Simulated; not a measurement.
# Te4Rh6, a composed functional: a self-consistent calculation at fixed positions

Program: an electronic-structure code (development build), plane waves with its own PAW datasets. The cell is a slab in vacuum. It was generated, and needn't be a real material.

## Input

Lengths are in Å, energies in eV and positions fractional. Keys for the starting density, mixing and convergence are left out.

```yaml
crystal:
  lattice:
    - [6.477516, 0.0, 0.0]
    - [-0.065466, -7.812334, 0.0]
    - [0.0, 0.0, 11.095931]
  atoms:
    - { symbol: Te, position: [0.608342, 0.770017, 0.295087] }
    - { symbol: Te, position: [0.566277, 0.230088, 0.15088] }
    - { symbol: Rh, position: [0.406987, 0.975193, 0.176714] }
    - { symbol: Rh, position: [0.834293, 0.068466, 0.259869] }
    - { symbol: Rh, position: [0.837186, 0.431906, 0.230238] }
    - { symbol: Rh, position: [0.407926, 0.53051, 0.155501] }
    - { symbol: Te, position: [0.982526, 0.998236, 0.023944] }
    - { symbol: Te, position: [0.018081, 0.502095, 0.056254] }
    - { symbol: Rh, position: [0.054824, 0.756282, 0.253294] }
    - { symbol: Rh, position: [0.187891, 0.24418, 0.166425] }
kpoints:
  mp_grid: { grid: [3, 3, 1], shift: [0.5, 0.5, 0.0] }
magnetization:
  spin_polarized: false
scf:
  occupations: { method: fermi_dirac }
  lower_state_search: "off"
hamiltonian:
  pseudopotentials: { kind: paw }
  xc: { exchange: pbe, correlation: lyp }
basis:
  ecutwfc: 420
```

## Result

- Free energy: -66299.1732 eV per cell, -6629.9173 eV per atom (its zero depends on the PAW datasets)
- Energy extrapolated to zero smearing: -66298.9808 eV per cell
- Valence electrons: 166
- k-points at the start of the run: 5
- Spin: not polarised

Electrons near each atom are the smooth valence density's integral over a sphere (radii in Å: Te 1.40, Rh 1.40). The spheres may overlap, only waves up to 11 Å⁻¹ are summed, and the values aren't ionic charges.

| Atom | Electrons |
|---|---|
| Te 1 | 14.13 |
| Te 2 | 14.65 |
| Rh 3 | 16.50 |
| Rh 4 | 16.15 |
| Rh 5 | 16.37 |
| Rh 6 | 16.12 |
| Te 7 | 13.93 |
| Te 8 | 14.23 |
| Rh 9 | 15.86 |
| Rh 10 | 16.36 |

Long-wave Fourier components of the smooth valence density, as its integral over the cell times exp(-iG·r), in electrons:

| h k l | d, Å | Re | Im |
|---|---|---|---|
| 0 0 1 | 11.096 | 59.3 | -126 |
| 0 1 0 | 7.812 | 4.92 | -7.29 |
| 1 0 0 | 6.477 | 14.4 | 4.42 |
| 0 1 1 | 6.388 | -6.63 | -19.8 |
| 0 1 -1 | 6.388 | 1.19 | -14.6 |
| 1 0 1 | 5.594 | 18.5 | -12.4 |
| 1 0 -1 | 5.594 | 5.46 | -13.9 |
| 0 0 2 | 5.548 | -57.8 | -57.4 |
| 1 -1 0 | 5.007 | -3.80 | 4.07 |
| 1 1 0 | 4.966 | -0.69 | 3.63 |
| 1 -1 1 | 4.564 | 2.07 | 4.16 |
| 1 -1 -1 | 4.564 | -1.88 | -10.2 |
| 1 1 1 | 4.533 | 0.87 | 8.38 |
| 1 1 -1 | 4.533 | 0.24 | 2.88 |

This state isn't known to be the ground state.
